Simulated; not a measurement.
# ScRu2, r2SCAN: a self-consistent calculation at fixed positions

Program: an electronic-structure code (development build), plane waves with its own PAW datasets. The cell is a crystal's, with a point defect. It was generated, and needn't be a real material.

## Input

Lengths are in Å, energies in eV and positions fractional. Keys for the starting density, mixing and convergence are left out.

```yaml
crystal:
  lattice:
    - [3.232119, 0.086195, -3.153793]
    - [0.102172, 3.007061, 0.015976]
    - [3.14479, 0.118148, 3.066465]
  atoms:
    - { symbol: Sc, position: [0.010242, 0.477968, 0.500927] }
    - { symbol: Ru, position: [0.995206, 0.058213, 0.999221] }
    - { symbol: Ru, position: [0.467975, 0.973048, 0.534753] }
kpoints:
  mp_grid: { grid: [4, 6, 4], shift: [0.0, 0.0, 0.0] }
magnetization:
  spin_polarized: false
scf:
  occupations: { method: gaussian, width: 0.0327 }
  lower_state_search: "off"
hamiltonian:
  pseudopotentials: { kind: paw }
  xc: r2scan
basis:
  ecutwfc: 500
```

## Result

- Free energy: -13919.0480 eV per cell, -4639.6827 eV per atom (its zero depends on the PAW datasets)
- Energy extrapolated to zero smearing: -13919.0460 eV per cell
- Valence electrons: 43
- k-points at the start of the run: 52
- Spin: not polarised

Electrons near each atom are the smooth valence density's integral over a sphere (radii in Å: Sc 1.40, Ru 1.40). The spheres may overlap, only waves up to 11 Å⁻¹ are summed, and the values aren't ionic charges.

| Atom | Electrons |
|---|---|
| Sc 1 | 10.06 |
| Ru 2 | 15.00 |
| Ru 3 | 14.95 |

Long-wave Fourier components of the smooth valence density, as its integral over the cell times exp(-iG·r), in electrons:

| h k l | d, Å | Re | Im |
|---|---|---|---|
| 1 0 0 | 4.512 | 8.53 | -2.74 |
| 0 0 1 | 4.386 | -7.87 | 2.81 |
| 1 0 1 | 3.182 | 13.6 | 0.71 |
| 1 0 -1 | 3.109 | 12.5 | 4.70 |
| 0 1 0 | 3.002 | 12.2 | -2.72 |
| 1 1 0 | 2.545 | -5.24 | -6.05 |
| 0 1 1 | 2.542 | 4.80 | -1.69 |
| 1 -1 0 | 2.456 | -5.60 | 3.76 |
| 0 1 -1 | 2.417 | 5.01 | -4.90 |
| 1 1 1 | 2.260 | 18.3 | -0.91 |
| 2 0 0 | 2.256 | 18.1 | 2.53 |
| 0 0 2 | 2.193 | 17.4 | -2.87 |
| 1 -1 -1 | 2.172 | 17.0 | 3.28 |
| 1 1 -1 | 2.147 | 16.0 | 1.81 |

This state isn't known to be the ground state.
